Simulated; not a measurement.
# Cs, a composed functional: a self-consistent calculation at fixed positions

Program: an electronic-structure code (development build), plane waves with its own PAW datasets. The cell is a known structure type with other elements put in, at an estimated volume. It was generated, and needn't be a real material.

## Input

Lengths are in Å, energies in eV and positions fractional. Keys for the starting density, mixing and convergence are left out.

```yaml
crystal:
  lattice:
    - [-2.662791, 2.662791, 2.662791]
    - [2.662791, -2.662791, 2.662791]
    - [2.662791, 2.662791, -2.662791]
  atoms:
    - { symbol: Cs, position: [0.0, 0.0, 0.0] }
kpoints:
  mp_grid: { grid: [5, 5, 5], shift: [0.5, 0.5, 0.5] }
magnetization:
  spin_polarized: false
scf:
  occupations: { method: fermi_dirac }
  lower_state_search: "off"
hamiltonian:
  pseudopotentials: { kind: paw }
  xc: { exchange: { rpbe: 0.46, pbe: 0.54 }, correlation: vwn5 }
basis:
  ecutwfc: 420
```

## Result

- Free energy: -5738.8999 eV per cell, -5738.8999 eV per atom (its zero depends on the PAW datasets)
- Energy extrapolated to zero smearing: -5738.8734 eV per cell
- Valence electrons: 9
- k-points at the start of the run: 10
- Spin: not polarised

Electrons near each atom are the smooth valence density's integral over a sphere (radii in Å: Cs 1.40). The spheres may overlap, only waves up to 11 Å⁻¹ are summed, and the values aren't ionic charges.

| Atom | Electrons |
|---|---|
| Cs 1 | 6.68 |

Long-wave Fourier components of the smooth valence density, as its integral over the cell times exp(-iG·r), in electrons:

| h k l | d, Å | Re | Im |
|---|---|---|---|
| 0 0 1 | 3.766 | 4.30 | 0.00 |
| 0 1 0 | 3.766 | 4.30 | 0.00 |
| 0 1 -1 | 3.766 | 4.30 | 0.00 |
| 1 0 0 | 3.766 | 4.30 | 0.00 |
| 1 0 -1 | 3.766 | 4.30 | 0.00 |
| 1 -1 0 | 3.766 | 4.30 | 0.00 |
| 1 1 -1 | 2.663 | 2.27 | 0.00 |
| 1 -1 1 | 2.663 | 2.27 | 0.00 |
| 1 -1 -1 | 2.663 | 2.27 | 0.00 |
| 0 1 1 | 2.174 | 1.06 | 0.00 |
| 0 1 -2 | 2.174 | 1.06 | 0.00 |
| 0 2 -1 | 2.174 | 1.06 | 0.00 |
| 1 0 1 | 2.174 | 1.06 | 0.00 |
| 1 0 -2 | 2.174 | 1.06 | 0.00 |

This state isn't known to be the ground state.
